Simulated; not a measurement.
# P4La4Li4, r2SCAN: a self-consistent calculation at fixed positions

Program: an electronic-structure code (development build), plane waves with its own PAW datasets. The cell is a known structure type with other elements put in, then strained and with its atoms displaced. It was generated, and needn't be a real material.

## Input

Lengths are in Å, energies in eV and positions fractional. Keys for the starting density, mixing and convergence are left out.

```yaml
crystal:
  lattice:
    - [7.553339, -0.026807, -0.028647]
    - [-0.015833, 4.598348, -0.054833]
    - [-0.030125, -0.097629, 8.035192]
  atoms:
    - { symbol: P, position: [0.233073, 0.274769, 0.433228] }
    - { symbol: P, position: [0.191713, 0.661658, 0.935955] }
    - { symbol: P, position: [0.771196, 0.269081, 0.097928] }
    - { symbol: P, position: [0.737214, 0.773107, 0.573795] }
    - { symbol: La, position: [0.01944, 0.210375, 0.723865] }
    - { symbol: La, position: [0.498814, 0.780377, 0.226582] }
    - { symbol: La, position: [0.478028, 0.290264, 0.757794] }
    - { symbol: La, position: [0.979845, 0.705638, 0.275902] }
    - { symbol: Li, position: [0.152988, 0.29774, 0.034525] }
    - { symbol: Li, position: [0.302645, 0.73175, 0.583871] }
    - { symbol: Li, position: [0.626821, 0.325999, 0.443869] }
    - { symbol: Li, position: [0.837726, 0.806812, 0.882942] }
kpoints:
  mp_grid: { grid: [3, 4, 3], shift: [0.0, 0.5, 0.5] }
magnetization:
  spin_polarized: false
scf:
  occupations: { method: fermi_dirac, width: 0.1228 }
  lower_state_search: "off"
hamiltonian:
  pseudopotentials: { kind: paw }
  xc: r2scan
basis:
  ecutwfc: 500
```

## Result

- Free energy: -28925.9175 eV per cell, -2410.4931 eV per atom (its zero depends on the PAW datasets)
- Energy extrapolated to zero smearing: -28925.7490 eV per cell
- Valence electrons: 76
- k-points at the start of the run: 18
- Spin: not polarised

Electrons near each atom are the smooth valence density's integral over a sphere (radii in Å: P 1.39, La 1.40, Li 1.40). The spheres may overlap, only waves up to 11 Å⁻¹ are summed, and the values aren't ionic charges.

| Atom | Electrons |
|---|---|
| P 1 | 4.45 |
| P 2 | 4.59 |
| P 3 | 4.38 |
| P 4 | 4.42 |
| La 5 | 8.27 |
| La 6 | 8.14 |
| La 7 | 8.21 |
| La 8 | 8.19 |
| Li 9 | 3.39 |
| Li 10 | 2.79 |
| Li 11 | 2.83 |
| Li 12 | 2.73 |

Long-wave Fourier components of the smooth valence density, as its integral over the cell times exp(-iG·r), in electrons:

| h k l | d, Å | Re | Im |
|---|---|---|---|
| 0 0 1 | 8.033 | -1.76 | 1.13 |
| 1 0 0 | 7.553 | 2.44 | -1.57 |
| 1 0 -1 | 5.524 | -1.05 | -0.96 |
| 1 0 1 | 5.482 | 5.46 | 0.39 |
| 0 1 0 | 4.597 | -4.18 | -0.32 |
| 0 1 -1 | 4.032 | -14.8 | -1.33 |
| 0 0 2 | 4.017 | -11.2 | -1.28 |
| 0 1 1 | 3.949 | 13.3 | 1.28 |
| 1 -1 0 | 3.939 | 3.04 | 2.25 |
| 1 1 0 | 3.915 | -2.47 | 2.82 |
| 2 0 0 | 3.776 | 7.82 | -1.50 |
| 1 -1 1 | 3.561 | -5.04 | 8.85 |
| 1 0 -2 | 3.558 | -1.78 | -3.39 |
| 1 1 -1 | 3.554 | 4.09 | -2.00 |

This state isn't known to be the ground state.
